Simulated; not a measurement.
# S2CuSc, BLYP: a self-consistent calculation at fixed positions

Program: an electronic-structure code (development build), plane waves with its own PAW datasets. The cell matches entry 1527295 of the Crystallography Open Database, at 0.972 times its volume per atom.

## Input

Lengths are in Å, energies in eV and positions fractional. Keys for the starting density, mixing and convergence are left out.

```yaml
crystal:
  lattice:
    - [3.69818922, 0.0, 0.0]
    - [-1.84909461, 3.2027232, 0.0]
    - [0.0, 0.0, 6.04064979]
  atoms:
    - { symbol: S, position: [0.3333, 0.6667, 0.776] }
    - { symbol: S, position: [0.6667, 0.3333, 0.2542] }
    - { symbol: Cu, position: [0.3333, 0.6667, 0.4126] }
    - { symbol: Sc, position: [0.0, 0.0, 0.0] }
kpoints:
  mp_grid: { grid: [6, 6, 3], shift: [0.0, 0.0, 0.0] }
magnetization:
  spin_polarized: false
scf:
  occupations: { method: fermi_dirac, width: 0.0607 }
  lower_state_search: "off"
hamiltonian:
  pseudopotentials: { kind: paw }
  xc: blyp
basis:
  ecutwfc: 420
```

## Result

- Free energy: -10594.4727 eV per cell, -2648.6182 eV per atom (its zero depends on the PAW datasets)
- Energy extrapolated to zero smearing: -10594.4727 eV per cell
- Valence electrons: 42
- k-points at the start of the run: 34
- Spin: not polarised

Electrons near each atom are the smooth valence density's integral over a sphere (radii in Å: S 1.32, Cu 1.40, Sc 1.40). The spheres may overlap, only waves up to 11 Å⁻¹ are summed, and the values aren't ionic charges.

| Atom | Electrons |
|---|---|
| S 1 | 5.57 |
| S 2 | 5.59 |
| Cu 3 | 18.82 |
| Sc 4 | 9.65 |

Long-wave Fourier components of the smooth valence density, as its integral over the cell times exp(-iG·r), in electrons:

| h k l | d, Å | Re | Im |
|---|---|---|---|
| 0 0 1 | 6.041 | -5.11 | -9.18 |
| 1 -1 0 | 3.203 | -3.85 | 13.0 |
| 0 1 0 | 3.203 | -3.84 | 13.0 |
| 1 0 0 | 3.203 | -3.84 | -13.0 |
| 0 0 2 | 3.020 | 7.74 | 14.1 |
| 1 -1 1 | 2.830 | 14.1 | -6.34 |
| 1 -1 -1 | 2.830 | 9.59 | -13.8 |
| 0 1 1 | 2.830 | 14.1 | -6.36 |
| 0 1 -1 | 2.830 | 9.58 | -13.8 |
| 1 0 1 | 2.830 | 9.58 | 13.8 |
| 1 0 -1 | 2.830 | 14.1 | 6.36 |
| 1 -1 2 | 2.197 | -6.80 | -0.80 |
| 1 -1 -2 | 2.197 | 12.9 | 10.6 |
| 0 1 2 | 2.197 | -6.80 | -0.79 |

This state isn't known to be the ground state.
